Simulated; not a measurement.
# F14I2, RPBE: a self-consistent calculation at fixed positions

Program: an electronic-structure code (development build), plane waves with its own PAW datasets. The cell is strained, with displaced atoms. It was generated, and needn't be a real material.

## Input

Lengths are in Å, energies in eV and positions fractional. Keys for the starting density, mixing and convergence are left out.

```yaml
crystal:
  lattice:
    - [-8.568075, 0.059861, -0.103532]
    - [0.066742, -4.621841, 3.117395]
    - [0.005991, 4.552353, 3.017011]
  atoms:
    - { symbol: F, position: [0.930656, 0.169277, 0.340445] }
    - { symbol: F, position: [0.070974, 0.3452, 0.18165] }
    - { symbol: F, position: [0.57457, 0.662572, 0.847524] }
    - { symbol: F, position: [0.427887, 0.840087, 0.678003] }
    - { symbol: I, position: [0.998852, 0.99661, 0.002127] }
    - { symbol: I, position: [0.502336, 0.498447, 0.494803] }
    - { symbol: F, position: [0.1606, 0.905168, 0.143442] }
    - { symbol: F, position: [0.832579, 0.163008, 0.917444] }
    - { symbol: F, position: [0.33186, 0.424196, 0.667793] }
    - { symbol: F, position: [0.669565, 0.66943, 0.426136] }
    - { symbol: F, position: [0.006077, 0.287999, 0.290862] }
    - { symbol: F, position: [0.501839, 0.797317, 0.806126] }
    - { symbol: F, position: [0.887201, 0.939781, 0.265898] }
    - { symbol: F, position: [0.12059, 0.26118, 0.939194] }
    - { symbol: F, position: [0.615914, 0.437225, 0.759038] }
    - { symbol: F, position: [0.397359, 0.764629, 0.447566] }
kpoints:
  mp_grid: { grid: [2, 4, 4], shift: [0.5, 0.5, 0.5] }
magnetization:
  spin_polarized: false
scf:
  occupations: { method: gaussian, width: 0.0963 }
  lower_state_search: "off"
hamiltonian:
  pseudopotentials: { kind: paw }
  xc: rpbe
basis:
  ecutwfc: 420
```

## Result

- Free energy: -26237.4521 eV per cell, -1639.8408 eV per atom (its zero depends on the PAW datasets)
- Energy extrapolated to zero smearing: -26237.4500 eV per cell
- Valence electrons: 132
- k-points at the start of the run: 16
- Spin: not polarised

Electrons near each atom are the smooth valence density's integral over a sphere (radii in Å: F 0.96, I 1.40). The spheres may overlap, only waves up to 11 Å⁻¹ are summed, and the values aren't ionic charges.

| Atom | Electrons |
|---|---|
| F 1 | 9.28 |
| F 2 | 9.52 |
| F 3 | 8.93 |
| F 4 | 9.24 |
| I 5 | 17.63 |
| I 6 | 17.22 |
| F 7 | 6.87 |
| F 8 | 6.81 |
| F 9 | 6.80 |
| F 10 | 6.83 |
| F 11 | 10.80 |
| F 12 | 9.82 |
| F 13 | 7.47 |
| F 14 | 7.27 |
| F 15 | 7.46 |
| F 16 | 7.61 |

Long-wave Fourier components of the smooth valence density, as its integral over the cell times exp(-iG·r), in electrons:

| h k l | d, Å | Re | Im |
|---|---|---|---|
| 1 0 0 | 8.566 | 0.04 | 0.53 |
| 0 1 0 | 5.150 | -0.06 | 0.63 |
| 0 0 1 | 5.047 | 1.07 | 0.34 |
| 0 1 -1 | 4.586 | 39.8 | 0.88 |
| 1 -1 0 | 4.468 | 38.9 | 38.0 |
| 1 0 -1 | 4.372 | 37.1 | 36.9 |
| 1 1 0 | 4.362 | 37.5 | -36.9 |
| 1 0 1 | 4.325 | 37.6 | -39.1 |
| 2 0 0 | 4.283 | 43.1 | -1.49 |
| 1 -1 1 | 4.065 | 2.14 | -1.58 |
| 1 1 -1 | 4.021 | -1.65 | 0.10 |
| 2 -1 0 | 3.338 | 2.87 | 16.2 |
| 2 0 -1 | 3.285 | -1.86 | -13.8 |
| 2 1 0 | 3.250 | -0.71 | 17.9 |

This state isn't known to be the ground state.
